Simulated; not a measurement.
# CaAl2Ge2, r2SCAN with spin-orbit coupling: a self-consistent calculation at fixed positions

Program: an electronic-structure code (development build), plane waves with its own PAW datasets. The cell is strained, with displaced atoms. It was generated, and needn't be a real material.

## Input

Lengths are in Å, energies in eV and positions fractional. Keys for the starting density, mixing and convergence are left out.

```yaml
crystal:
  lattice:
    - [4.124252, 0.032428, 0.011327]
    - [-2.034043, 3.545076, 0.021153]
    - [0.019466, 0.053216, 7.247068]
  atoms:
    - { symbol: Ca, position: [9.0e-05, 0.987631, 0.96852] }
    - { symbol: Al, position: [0.323258, 0.66969, 0.636932] }
    - { symbol: Al, position: [0.693776, 0.329811, 0.37005] }
    - { symbol: Ge, position: [0.330776, 0.662202, 0.282887] }
    - { symbol: Ge, position: [0.644828, 0.233423, 0.728535] }
kpoints:
  mp_grid: { grid: [5, 5, 3], shift: [0.5, 0.0, 0.0] }
magnetization:
  noncollinear: true
  spin_orbit: true
scf:
  occupations: { method: gaussian, width: 0.0114 }
hamiltonian:
  pseudopotentials: { kind: paw_fr }
  xc: r2scan
basis:
  ecutwfc: 500
```

## Result

- Free energy: -11503.1830 eV per cell, -2300.6366 eV per atom (its zero depends on the PAW datasets)
- Energy extrapolated to zero smearing: -11503.1829 eV per cell
- Valence electrons: 44
- k-points at the start of the run: 38
- Spin: spinor wavefunctions, with every site's spin moment under 0.01 μB

Electrons near each atom are the smooth valence density's integral over a sphere (radii in Å: Ca 1.40, Al 1.40, Ge 1.40). The spheres may overlap, only waves up to 11 Å⁻¹ are summed, and the values aren't ionic charges.

| Atom | Electrons |
|---|---|
| Ca 1 | 8.44 |
| Al 2 | 2.37 |
| Al 3 | 2.20 |
| Ge 4 | 13.28 |
| Ge 5 | 13.45 |

Long-wave Fourier components of the smooth valence density, as its integral over the cell times exp(-iG·r), in electrons:

| h k l | d, Å | Re | Im |
|---|---|---|---|
| 0 0 1 | 7.246 | 1.12 | 1.92 |
| 0 0 2 | 3.623 | -14.6 | 4.01 |
| 1 0 0 | 3.593 | -6.20 | -0.87 |
| 0 1 0 | 3.561 | 1.02 | -1.09 |
| 1 -1 0 | 3.545 | -9.08 | 3.24 |
| 1 0 1 | 3.235 | -7.82 | 0.46 |
| 0 1 1 | 3.215 | 24.7 | 7.50 |
| 1 0 -1 | 3.204 | 23.7 | 0.99 |
| 1 -1 -1 | 3.188 | -4.87 | 0.92 |
| 1 -1 1 | 3.180 | 21.6 | -4.06 |
| 0 1 -1 | 3.177 | -10.5 | -7.36 |
| 1 0 2 | 2.567 | 18.3 | 1.97 |
| 0 1 2 | 2.559 | 2.58 | 1.67 |
| 1 -1 -2 | 2.537 | 19.4 | -4.98 |

This state isn't known to be the ground state.
